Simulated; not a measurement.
# Co4O8H4, PBE: a self-consistent calculation at fixed positions

Program: an electronic-structure code (development build), plane waves with its own PAW datasets. The cell is a known structure type with other elements put in, then strained and with its atoms displaced. It was generated, and needn't be a real material.

## Input

Lengths are in Å, energies in eV and positions fractional. Keys for the starting density, mixing and convergence are left out.

```yaml
crystal:
  lattice:
    - [10.795526, -0.011481, -0.228829]
    - [-0.00309, 2.835345, 0.022481]
    - [-0.097693, 0.035659, 4.483047]
  atoms:
    - { symbol: Co, position: [0.136935, 0.231463, 0.952269] }
    - { symbol: Co, position: [0.356307, 0.7616, 0.459555] }
    - { symbol: Co, position: [0.64056, 0.23105, 0.55297] }
    - { symbol: Co, position: [0.861375, 0.741502, 0.05367] }
    - { symbol: O, position: [0.813293, 0.226866, 0.309304] }
    - { symbol: O, position: [0.686292, 0.752022, 0.797258] }
    - { symbol: O, position: [0.308268, 0.239305, 0.196304] }
    - { symbol: O, position: [0.186719, 0.766161, 0.704613] }
    - { symbol: O, position: [0.930571, 0.240519, 0.81416] }
    - { symbol: O, position: [0.566231, 0.773511, 0.293376] }
    - { symbol: O, position: [0.436728, 0.24933, 0.684736] }
    - { symbol: O, position: [0.078457, 0.773674, 0.185458] }
    - { symbol: H, position: [0.896051, 0.243216, 0.614232] }
    - { symbol: H, position: [0.606782, 0.751188, 0.096942] }
    - { symbol: H, position: [0.394616, 0.263966, 0.88043] }
    - { symbol: H, position: [0.104216, 0.764642, 0.392599] }
kpoints:
  mp_grid: { grid: [2, 6, 4], shift: [0.5, 0.5, 0.0] }
magnetization:
  spin_polarized: false
scf:
  occupations: { method: fermi_dirac }
  lower_state_search: "off"
hamiltonian:
  pseudopotentials: { kind: paw }
  xc: pbe
basis:
  ecutwfc: 420
```

## Result

- Free energy: -25101.6922 eV per cell, -1568.8558 eV per atom (its zero depends on the PAW datasets)
- Energy extrapolated to zero smearing: -25101.5883 eV per cell
- Valence electrons: 120
- k-points at the start of the run: 24
- Spin: not polarised

Electrons near each atom are the smooth valence density's integral over a sphere (radii in Å: Co 1.39, O 0.95, H 0.66). The spheres may overlap, only waves up to 11 Å⁻¹ are summed, and the values aren't ionic charges.

| Atom | Electrons |
|---|---|
| Co 1 | 17.52 |
| Co 2 | 17.24 |
| Co 3 | 17.32 |
| Co 4 | 17.14 |
| O 5 | 5.60 |
| O 6 | 5.65 |
| O 7 | 5.60 |
| O 8 | 5.62 |
| O 9 | 5.87 |
| O 10 | 5.80 |
| O 11 | 5.82 |
| O 12 | 5.91 |
| H 13 | 1.11 |
| H 14 | 0.98 |
| H 15 | 0.97 |
| H 16 | 1.10 |

Long-wave Fourier components of the smooth valence density, as the integral over the cell of the density times exp(-iG·r), in electrons:

| h k l | d, Å | Re | Im |
|---|---|---|---|
| 1 0 0 | 10.788 | 0.57 | -0.36 |
| 2 0 0 | 5.394 | -12.1 | -0.96 |
| 0 0 1 | 4.479 | 0.34 | 0.62 |
| 1 0 -1 | 4.202 | 37.3 | 0.83 |
| 1 0 1 | 4.075 | 36.7 | -0.87 |
| 3 0 0 | 3.596 | -0.76 | 0.77 |
| 2 0 -1 | 3.521 | -12.0 | -1.77 |
| 2 0 1 | 3.376 | 14.7 | -0.62 |
| 3 0 -1 | 2.865 | -34.3 | -1.88 |
| 0 1 0 | 2.835 | 6.06 | 0.10 |
| 3 0 1 | 2.747 | -31.8 | 1.69 |
| 1 -1 0 | 2.743 | -1.13 | -1.00 |
| 1 1 0 | 2.741 | 0.36 | -1.20 |
| 4 0 0 | 2.697 | -48.0 | -0.99 |

This state isn't known to be the ground state. Spin polarisation was switched off, and a magnetic state may lie much lower.
